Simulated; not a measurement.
# SiAuSc, PBE: a self-consistent calculation at fixed positions

Program: an electronic-structure code (development build), plane waves with its own PAW datasets. The cell is a known structure type with other elements put in, then strained and with its atoms displaced. It was generated, and needn't be a real material.

## Input

Lengths are in Å, energies in eV and positions fractional. Keys for the starting density, mixing and convergence are left out.

```yaml
crystal:
  lattice:
    - [-0.002191, 3.005636, 3.019564]
    - [3.014606, 0.004195, 3.013178]
    - [3.014158, 2.998802, 0.004643]
  atoms:
    - { symbol: Si, position: [0.982602, 0.000484, 0.017117] }
    - { symbol: Au, position: [0.754133, 0.751046, 0.756832] }
    - { symbol: Sc, position: [0.523065, 0.473667, 0.501615] }
kpoints:
  mp_grid: { grid: [5, 5, 5], shift: [0.5, 0.5, 0.5] }
magnetization:
  spin_polarized: false
scf:
  occupations: { method: fermi_dirac }
  lower_state_search: "off"
hamiltonian:
  pseudopotentials: { kind: paw }
  xc: pbe
basis:
  ecutwfc: 420
```

## Result

- Free energy: -15922.7061 eV per cell, -5307.5687 eV per atom (its zero depends on the PAW datasets)
- Energy extrapolated to zero smearing: -15922.7045 eV per cell
- Valence electrons: 34
- k-points at the start of the run: 63
- Spin: not polarised

Electrons near each atom are the smooth valence density's integral over a sphere (radii in Å: Si 1.40, Au 1.40, Sc 1.40). The spheres may overlap, only waves up to 11 Å⁻¹ are summed, and the values aren't ionic charges.

| Atom | Electrons |
|---|---|
| Si 1 | 3.43 |
| Au 2 | 18.28 |
| Sc 3 | 9.85 |

Long-wave Fourier components of the smooth valence density, as the integral over the cell of the density times exp(-iG·r), in electrons:

| h k l | d, Å | Re | Im |
|---|---|---|---|
| 1 0 0 | 3.481 | -5.17 | 14.3 |
| 1 1 1 | 3.478 | -6.57 | -13.2 |
| 0 1 0 | 3.472 | -5.36 | 11.9 |
| 0 0 1 | 3.471 | -5.01 | 13.0 |
| 0 1 1 | 3.015 | -4.35 | 1.45 |
| 1 1 0 | 3.014 | -4.27 | 0.63 |
| 1 0 1 | 3.000 | -4.32 | -0.17 |
| 1 0 -1 | 2.132 | 12.2 | -0.44 |
| 1 2 1 | 2.131 | 12.2 | 0.13 |
| 2 1 1 | 2.130 | 12.2 | -1.36 |
| 1 -1 0 | 2.128 | 12.0 | -1.48 |
| 1 1 2 | 2.126 | 12.2 | -0.92 |
| 0 1 -1 | 2.122 | 12.1 | 1.05 |
| 2 1 0 | 1.819 | -3.99 | -5.32 |

This state isn't known to be the ground state.
